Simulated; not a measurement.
# Mn4Zn4As6, r2SCAN: a self-consistent calculation at fixed positions

Program: an electronic-structure code (development build), plane waves with its own PAW datasets. The cell is a crystal's, with a point defect. It was generated, and needn't be a real material.

## Input

Lengths are in Å, energies in eV and positions fractional. Keys for the starting density, mixing and convergence are left out.

```yaml
crystal:
  lattice:
    - [0.049322, 3.7994, -0.03551]
    - [7.170485, -1.806167, 0.033435]
    - [-0.850082, 1.968317, -8.513954]
  atoms:
    - { symbol: Mn, position: [0.299382, 0.895909, 0.32904] }
    - { symbol: Mn, position: [0.713875, 0.133647, 0.693065] }
    - { symbol: Mn, position: [0.474447, 0.71838, 0.937728] }
    - { symbol: Mn, position: [0.620353, 0.273927, 0.056313] }
    - { symbol: Zn, position: [0.066636, 0.773758, 0.68349] }
    - { symbol: Zn, position: [0.947736, 0.244542, 0.327465] }
    - { symbol: Zn, position: [0.454041, 0.455248, 0.649489] }
    - { symbol: As, position: [0.594281, 0.531996, 0.353499] }
    - { symbol: As, position: [0.044157, 0.025719, 0.871179] }
    - { symbol: As, position: [0.907512, 0.004958, 0.123052] }
    - { symbol: As, position: [0.159935, 0.537514, 0.200292] }
    - { symbol: As, position: [0.782703, 0.471913, 0.802946] }
    - { symbol: Zn, position: [0.397075, 0.220217, 0.463544] }
    - { symbol: As, position: [0.592529, 0.78895, 0.556941] }
kpoints:
  mp_grid: { grid: [5, 3, 2], shift: [0.0, 0.0, 0.5] }
magnetization:
  spin_polarized: false
scf:
  occupations: { method: fermi_dirac }
  lower_state_search: "off"
hamiltonian:
  pseudopotentials: { kind: paw }
  xc: r2scan
basis:
  ecutwfc: 500
```

## Result

- Free energy: -58089.8925 eV per cell, -4149.2780 eV per atom (its zero depends on the PAW datasets)
- Energy extrapolated to zero smearing: -58089.5342 eV per cell
- Valence electrons: 198
- k-points at the start of the run: 15
- Spin: not polarised

Electrons near each atom are the smooth valence density's integral over a sphere (radii in Å: Mn 1.40, Zn 1.40, As 1.40). The spheres may overlap, only waves up to 11 Å⁻¹ are summed, and the values aren't ionic charges.

| Atom | Electrons |
|---|---|
| Mn 1 | 14.16 |
| Mn 2 | 14.30 |
| Mn 3 | 14.16 |
| Mn 4 | 14.10 |
| Zn 5 | 12.07 |
| Zn 6 | 11.77 |
| Zn 7 | 12.00 |
| As 8 | 14.49 |
| As 9 | 14.44 |
| As 10 | 14.39 |
| As 11 | 14.41 |
| As 12 | 14.64 |
| Zn 13 | 11.88 |
| As 14 | 14.69 |

Long-wave Fourier components of the smooth valence density, as its integral over the cell times exp(-iG·r), in electrons:

| h k l | d, Å | Re | Im |
|---|---|---|---|
| 0 0 1 | 8.493 | -5.94 | 2.26 |
| 0 1 0 | 7.154 | -0.78 | -1.93 |
| 0 1 -1 | 5.778 | 13.9 | -5.70 |
| 0 1 1 | 5.209 | -2.42 | -0.51 |
| 0 0 2 | 4.247 | -17.9 | 2.80 |
| 0 1 -2 | 3.832 | 13.5 | 3.28 |
| 1 0 0 | 3.618 | -15.2 | 14.5 |
| 1 0 1 | 3.605 | 0.45 | 3.16 |
| 1 -1 1 | 3.598 | 6.78 | 12.2 |
| 0 2 0 | 3.577 | 3.84 | -2.35 |
| 1 -1 0 | 3.532 | 4.58 | 1.58 |
| 0 1 2 | 3.494 | 9.88 | -1.51 |
| 0 2 -1 | 3.428 | 11.4 | -1.23 |
| 0 2 1 | 3.179 | 18.1 | -14.2 |

This state isn't known to be the ground state.
